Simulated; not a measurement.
# F6Bi2Al2, r2SCAN: a self-consistent calculation at fixed positions

Program: an electronic-structure code (development build), plane waves with its own PAW datasets. The cell is a known structure type with other elements put in, at an estimated volume. It was generated, and needn't be a real material.

## Input

Lengths are in Å, energies in eV and positions fractional. Keys for the starting density, mixing and convergence are left out.

```yaml
crystal:
  lattice:
    - [5.783145, 0.0, 0.0]
    - [-2.891573, 5.008351, 0.0]
    - [0.0, -3.338898, 5.508054]
  atoms:
    - { symbol: F, position: [0.5375, 0.479, 0.7815] }
    - { symbol: F, position: [0.3025, 0.84, 0.7815] }
    - { symbol: F, position: [0.9415, 0.244, 0.7815] }
    - { symbol: F, position: [0.4625, 0.521, 0.2185] }
    - { symbol: F, position: [0.6975, 0.16, 0.2185] }
    - { symbol: F, position: [0.0585, 0.756, 0.2185] }
    - { symbol: Bi, position: [0.3404, 0.6808, 0.0212] }
    - { symbol: Bi, position: [0.6596, 0.3192, 0.9788] }
    - { symbol: Al, position: [0.1312, 0.2624, 0.3936] }
    - { symbol: Al, position: [0.8688, 0.7376, 0.6064] }
kpoints:
  mp_grid: { grid: [4, 4, 3], shift: [0.0, 0.0, 0.5] }
magnetization:
  spin_polarized: false
scf:
  occupations: { method: fermi_dirac }
  lower_state_search: "off"
hamiltonian:
  pseudopotentials: { kind: paw }
  xc: r2scan
basis:
  ecutwfc: 500
```

## Result

- Free energy: -30754.3250 eV per cell, -3075.4325 eV per atom (its zero depends on the PAW datasets)
- Energy extrapolated to zero smearing: -30754.2597 eV per cell
- Valence electrons: 78
- k-points at the start of the run: 26
- Spin: not polarised

Electrons near each atom are the smooth valence density's integral over a sphere (radii in Å: F 0.96, Bi 1.40, Al 1.40). The spheres may overlap, only waves up to 11 Å⁻¹ are summed, and the values aren't ionic charges.

| Atom | Electrons |
|---|---|
| F 1 | 6.79 |
| F 2 | 6.79 |
| F 3 | 6.79 |
| F 4 | 6.79 |
| F 5 | 6.79 |
| F 6 | 6.79 |
| Bi 7 | 12.96 |
| Bi 8 | 12.96 |
| Al 9 | 1.67 |
| Al 10 | 1.67 |

Long-wave Fourier components of the smooth valence density, as its integral over the cell times exp(-iG·r), in electrons:

| h k l | d, Å | Re | Im |
|---|---|---|---|
| 0 0 1 | 5.508 | 28.3 | 0.00 |
| 1 -1 0 | 4.793 | -14.5 | 0.00 |
| 0 1 -1 | 4.793 | -14.5 | 0.00 |
| 1 0 0 | 4.793 | -14.5 | 0.00 |
| 1 -1 1 | 4.283 | -14.2 | 0.00 |
| 1 0 -1 | 4.283 | -14.2 | 0.00 |
| 0 1 0 | 4.283 | -14.2 | 0.00 |
| 0 1 -2 | 3.187 | -8.75 | 0.00 |
| 1 0 1 | 3.187 | -8.76 | 0.00 |
| 1 -1 -1 | 3.187 | -8.76 | 0.00 |
| 2 -1 0 | 2.892 | 1.30 | 0.00 |
| 1 1 -1 | 2.892 | 1.30 | 0.00 |
| 1 -2 1 | 2.892 | 1.30 | 0.00 |
| 1 -1 2 | 2.758 | -2.40 | 0.00 |

This state isn't known to be the ground state.
